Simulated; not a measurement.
# CeAgCs2Br6, PBEsol: a self-consistent calculation at fixed positions

Program: an electronic-structure code (development build), plane waves with its own PAW datasets. The cell is a known structure type with other elements put in, at an estimated volume. It was generated, and needn't be a real material.

## Input

Lengths are in Å, energies in eV and positions fractional. Keys for the starting density, mixing and convergence are left out.

```yaml
crystal:
  lattice:
    - [0.0, 5.77320065, 5.77320065]
    - [5.77320065, 0.0, 5.77320065]
    - [5.77320065, 5.77320065, 0.0]
  atoms:
    - { symbol: Ce, position: [0.0, 0.0, 0.0], spin: -4.93 }
    - { symbol: Ag, position: [0.5, 0.5, 0.5] }
    - { symbol: Cs, position: [0.25, 0.25, 0.25] }
    - { symbol: Cs, position: [0.75, 0.75, 0.75] }
    - { symbol: Br, position: [0.751160507, 0.248839493, 0.248839493] }
    - { symbol: Br, position: [0.248839493, 0.751160507, 0.751160507] }
    - { symbol: Br, position: [0.248839493, 0.751160507, 0.248839493] }
    - { symbol: Br, position: [0.751160507, 0.248839493, 0.751160507] }
    - { symbol: Br, position: [0.248839493, 0.248839493, 0.751160507] }
    - { symbol: Br, position: [0.751160507, 0.751160507, 0.248839493] }
kpoints:
  mp_grid: { grid: [3, 3, 3], shift: [0.0, 0.0, 0.0] }
magnetization:
  spin_polarized: true
scf:
  occupations: { method: fermi_dirac, width: 0.0845 }
  lower_state_search: "off"
hamiltonian:
  pseudopotentials: { kind: paw }
  xc: pbesol
basis:
  ecutwfc: 420
```

## Result

- Free energy: -41612.5753 eV per cell, -4161.2575 eV per atom (its zero depends on the PAW datasets)
- Valence electrons: 91
- Spin: collinear
- Total spin moment of the cell: about -1.0 μB

Electrons near each atom are the smooth valence density's integral over a sphere (radii in Å: Ce 1.40, Ag 1.40, Cs 1.40, Br 1.40). The spheres may overlap, only waves up to 11 Å⁻¹ are summed, and the values aren't ionic charges. The spin moments are the program's own, from other spheres that don't overlap.

| Atom | Electrons | Spin moment, μB |
|---|---|---|
| Ce 1 | 9.32 | -0.98 |
| Ag 2 | 17.83 | 0.00 |
| Cs 3 | 6.66 | 0.00 |
| Cs 4 | 6.66 | 0.00 |
| Br 5 | 6.08 | 0.01 |
| Br 6 | 6.08 | 0.01 |
| Br 7 | 6.08 | 0.01 |
| Br 8 | 6.08 | 0.01 |
| Br 9 | 6.08 | 0.01 |
| Br 10 | 6.08 | 0.01 |

Long-wave Fourier components of the smooth valence density, as its integral over the cell times exp(-iG·r), in electrons:

| h k l | d, Å | Re | Im |
|---|---|---|---|
| 0 1 0 | 6.666 | -7.53 | 0.00 |
| 1 0 0 | 6.666 | -7.53 | 0.00 |
| 0 0 1 | 6.666 | -7.53 | 0.00 |
| 1 1 1 | 6.666 | -7.53 | 0.00 |
| 0 1 1 | 5.773 | 24.1 | 0.00 |
| 1 0 1 | 5.773 | 24.1 | 0.00 |
| 1 1 0 | 5.773 | 24.1 | 0.00 |
| 1 -1 0 | 4.082 | 22.4 | 0.00 |
| 0 1 -1 | 4.082 | 22.4 | 0.00 |
| 1 0 -1 | 4.082 | 22.4 | 0.00 |
| 1 2 1 | 4.082 | 22.4 | 0.00 |
| 2 1 1 | 4.082 | 22.4 | 0.00 |
| 1 1 2 | 4.082 | 22.4 | 0.00 |
| 0 2 1 | 3.481 | -8.24 | 0.00 |

This state isn't known to be the ground state. An open f shell has many self-consistent states, and a run often ends in a higher one.
